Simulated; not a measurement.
# Sb2FeDy6, PBE +U: a self-consistent calculation at fixed positions

Program: an electronic-structure code (development build), plane waves with its own PAW datasets. The cell matches entry 1531857 of the Crystallography Open Database, at 1.009 times its volume per atom.

## Input

Lengths are in Å, energies in eV and positions fractional. Keys for the starting density, mixing and convergence are left out.

```yaml
crystal:
  lattice:
    - [8.16316425, 0.0, 0.0]
    - [-4.08158213, 7.06950287, 0.0]
    - [0.0, 0.0, 4.16383569]
  atoms:
    - { symbol: Sb, position: [0.3333, 0.6667, 0.0] }
    - { symbol: Sb, position: [0.6667, 0.3333, 0.0] }
    - { symbol: Fe, position: [0.0, 0.0, 0.5] }
    - { symbol: Dy, position: [0.599, 0.0, 0.5] }
    - { symbol: Dy, position: [0.401, 0.401, 0.5] }
    - { symbol: Dy, position: [0.0, 0.599, 0.5] }
    - { symbol: Dy, position: [0.24, 0.0, 0.0] }
    - { symbol: Dy, position: [0.76, 0.76, 0.0] }
    - { symbol: Dy, position: [0.0, 0.24, 0.0] }
kpoints:
  mp_grid: { grid: [3, 3, 4], shift: [0.0, 0.0, 0.5] }
magnetization:
  spin_polarized: false
scf:
  occupations: { method: methfessel_paxton, width: 0.0732 }
hamiltonian:
  pseudopotentials: { kind: paw }
  xc: pbe
  hubbard:
    projectors: all-electron-ortho-atomic
    sites:
      - { species: Dy, l: f, u_eff: 2.17 }
      - { species: Fe, l: d, u_eff: 3.81 }
basis:
  ecutwfc: 420
```

## Result

- Free energy: -81051.6223 eV per cell, -9005.7358 eV per atom (its zero depends on the PAW datasets)
- Energy extrapolated to zero smearing: -81051.6225 eV per cell
- Valence electrons: 166
- k-points at the start of the run: 18 (the crystal's symmetry wasn't imposed)
- Spin: not polarised

Electrons near each atom are the smooth valence density's integral over a sphere (radii in Å: Sb 1.40, Fe 1.40, Dy 1.40). The spheres may overlap, only waves up to 11 Å⁻¹ are summed, and the values aren't ionic charges.

| Atom | Electrons |
|---|---|
| Sb 1 | 13.31 |
| Sb 2 | 13.31 |
| Fe 3 | 15.64 |
| Dy 4 | 17.91 |
| Dy 5 | 17.91 |
| Dy 6 | 17.91 |
| Dy 7 | 17.99 |
| Dy 8 | 17.99 |
| Dy 9 | 17.99 |

Eigenvalues of the Hubbard occupation matrices (for one spin):

- Fe 3 3d: 0.61 0.62 0.70 0.81 0.81
- Dy 4 4f: 0.01 0.01 0.90 0.98 0.99 0.99 0.99
- Dy 5 4f: 0.01 0.01 0.89 0.99 0.99 0.99 0.99
- Dy 6 4f: 0.01 0.01 0.91 0.98 0.99 0.99 0.99
- Dy 7 4f: 0.01 0.01 0.87 0.97 0.98 0.99 0.99
- Dy 8 4f: 0.01 0.01 0.87 0.98 0.98 0.99 0.99
- Dy 9 4f: 0.01 0.02 0.86 0.98 0.98 0.99 0.99

Long-wave Fourier components of the smooth valence density, as its integral over the cell times exp(-iG·r), in electrons:

| h k l | d, Å | Re | Im |
|---|---|---|---|
| 1 -1 0 | 7.069 | 10.7 | 0.01 |
| 1 0 0 | 7.069 | 10.7 | -0.01 |
| 0 1 0 | 7.069 | 10.7 | -0.01 |
| 0 0 1 | 4.164 | 8.97 | 0.00 |
| 2 -1 0 | 4.082 | 2.64 | -3.71 |
| 1 -2 0 | 4.082 | 2.65 | 3.72 |
| 1 1 0 | 4.082 | 2.64 | 3.70 |
| 1 -1 1 | 3.588 | 1.96 | 0.00 |
| 1 -1 -1 | 3.588 | 1.96 | 0.00 |
| 1 0 1 | 3.588 | 1.97 | 0.00 |
| 1 0 -1 | 3.588 | 1.97 | 0.00 |
| 0 1 1 | 3.588 | 1.97 | -0.01 |
| 0 1 -1 | 3.588 | 1.97 | -0.01 |
| 2 -2 0 | 3.535 | 11.7 | 0.02 |

This state isn't known to be the ground state.
